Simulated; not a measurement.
# Ru2Si2Gd2, PBE: a self-consistent calculation at fixed positions

Program: an electronic-structure code (development build), plane waves with its own PAW datasets. The cell matches entry 1536480 of the Crystallography Open Database, at 1.003 times its volume per atom.

## Input

Lengths are in Å, energies in eV and positions fractional. Keys for the starting density, mixing and convergence are left out.

```yaml
crystal:
  lattice:
    - [4.176814, 0.0, 0.0]
    - [0.0, 4.176814, 0.0]
    - [0.0, 0.0, 6.59202]
  atoms:
    - { symbol: Ru, position: [0.75, 0.25, 0.0] }
    - { symbol: Ru, position: [0.25, 0.75, 0.0] }
    - { symbol: Si, position: [0.25, 0.25, 0.175] }
    - { symbol: Si, position: [0.75, 0.75, 0.825] }
    - { symbol: Gd, position: [0.25, 0.25, 0.679] }
    - { symbol: Gd, position: [0.75, 0.75, 0.321] }
kpoints:
  mp_grid: { grid: [4, 4, 3], shift: [0.5, 0.5, 0.5] }
magnetization:
  spin_polarized: false
scf:
  occupations: { method: fermi_dirac }
  lower_state_search: "off"
hamiltonian:
  pseudopotentials: { kind: paw }
  xc: pbe
basis:
  ecutwfc: 420
```

## Result

- Free energy: -31683.9773 eV per cell, -5280.6629 eV per atom (its zero depends on the PAW datasets)
- Energy extrapolated to zero smearing: -31683.1439 eV per cell
- Valence electrons: 76
- k-points at the start of the run: 6
- Spin: not polarised

Electrons near each atom are the smooth valence density's integral over a sphere (radii in Å: Ru 1.40, Si 1.40, Gd 1.40). The spheres may overlap, only waves up to 11 Å⁻¹ are summed, and the values aren't ionic charges.

| Atom | Electrons |
|---|---|
| Ru 1 | 15.56 |
| Ru 2 | 15.56 |
| Si 3 | 3.91 |
| Si 4 | 3.91 |
| Gd 5 | 15.92 |
| Gd 6 | 15.92 |

Long-wave Fourier components of the smooth valence density, as its integral over the cell times exp(-iG·r), in electrons:

| h k l | d, Å | Re | Im |
|---|---|---|---|
| 0 0 1 | 6.592 | 18.0 | 0.00 |
| 0 1 1 | 3.528 | 18.6 | 0.00 |
| 0 1 -1 | 3.528 | -18.6 | 0.00 |
| 1 0 1 | 3.528 | 18.6 | 0.00 |
| 1 0 -1 | 3.528 | -18.6 | 0.00 |
| 0 0 2 | 3.296 | 4.85 | 0.00 |
| 1 1 0 | 2.954 | -3.79 | 0.00 |
| 1 -1 0 | 2.954 | 3.79 | 0.00 |
| 1 1 1 | 2.695 | 25.0 | 0.00 |
| 1 1 -1 | 2.695 | 25.0 | 0.00 |
| 1 -1 1 | 2.695 | -25.0 | 0.00 |
| 1 -1 -1 | 2.695 | -25.0 | 0.00 |
| 0 1 2 | 2.587 | -15.2 | 0.00 |
| 0 1 -2 | 2.587 | 15.2 | 0.00 |

This state isn't known to be the ground state.
